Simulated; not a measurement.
# Cs3CeF6, PBE: a self-consistent calculation at fixed positions

Program: an electronic-structure code (development build), plane waves with its own PAW datasets. The cell is disordered. It was generated, and needn't be a real material.

## Input

Lengths are in Å, energies in eV and positions fractional. Keys for the starting density, mixing and convergence are left out.

```yaml
crystal:
  lattice:
    - [6.340366, -1.087041, -0.268116]
    - [-0.960317, 6.884435, 0.795369]
    - [0.066791, 0.185312, 6.616654]
  atoms:
    - { symbol: Cs, position: [0.111705, 0.073083, 0.77748] }
    - { symbol: Cs, position: [0.467846, 0.531236, 0.389832] }
    - { symbol: Cs, position: [0.647792, 0.119697, 0.139359] }
    - { symbol: Ce, position: [0.056106, 0.806336, 0.315142] }
    - { symbol: F, position: [0.091188, 0.198036, 0.300034] }
    - { symbol: F, position: [0.577687, 0.860308, 0.810206] }
    - { symbol: F, position: [0.301784, 0.771667, 0.008945] }
    - { symbol: F, position: [0.045706, 0.468262, 0.593098] }
    - { symbol: F, position: [0.053607, 0.610194, 0.915478] }
    - { symbol: F, position: [0.37698, 0.546239, 0.892438] }
kpoints:
  mp_grid: { grid: [3, 3, 3], shift: [0.0, 0.5, 0.5] }
magnetization:
  spin_polarized: false
scf:
  occupations: { method: fermi_dirac }
  lower_state_search: "off"
hamiltonian:
  pseudopotentials: { kind: paw }
  xc: pbe
basis:
  ecutwfc: 420
```

## Result

- Free energy: -28436.5512 eV per cell, -2843.6551 eV per atom (its zero depends on the PAW datasets)
- Energy extrapolated to zero smearing: -28436.2243 eV per cell
- Valence electrons: 81
- k-points at the start of the run: 14
- Spin: not polarised

Electrons near each atom are the smooth valence density's integral over a sphere (radii in Å: Cs 1.40, Ce 1.40, F 0.96). The spheres may overlap, only waves up to 11 Å⁻¹ are summed, and the values aren't ionic charges.

| Atom | Electrons |
|---|---|
| Cs 1 | 6.68 |
| Cs 2 | 6.68 |
| Cs 3 | 6.68 |
| Ce 4 | 9.23 |
| F 5 | 6.63 |
| F 6 | 6.58 |
| F 7 | 6.58 |
| F 8 | 6.60 |
| F 9 | 6.55 |
| F 10 | 6.56 |

Long-wave Fourier components of the smooth valence density, as its integral over the cell times exp(-iG·r), in electrons:

| h k l | d, Å | Re | Im |
|---|---|---|---|
| 0 1 0 | 6.600 | -3.53 | 12.8 |
| 0 0 1 | 6.554 | 9.46 | -0.11 |
| 1 0 0 | 6.129 | 8.59 | -19.1 |
| 1 -1 0 | 5.381 | -5.95 | 12.4 |
| 0 1 1 | 5.001 | -1.18 | 4.32 |
| 1 0 1 | 4.492 | -7.72 | -7.16 |
| 1 0 -1 | 4.462 | -11.3 | -0.28 |
| 1 -1 -1 | 4.389 | -2.70 | 7.79 |
| 0 1 -1 | 4.365 | 10.1 | 15.4 |
| 1 -1 1 | 3.961 | -20.4 | -0.74 |
| 1 1 0 | 3.934 | 5.33 | 2.84 |
| 1 1 1 | 3.507 | 8.43 | -5.92 |
| 1 -2 0 | 3.364 | 0.14 | 6.30 |
| 0 2 0 | 3.300 | 1.93 | -6.94 |

This state isn't known to be the ground state.
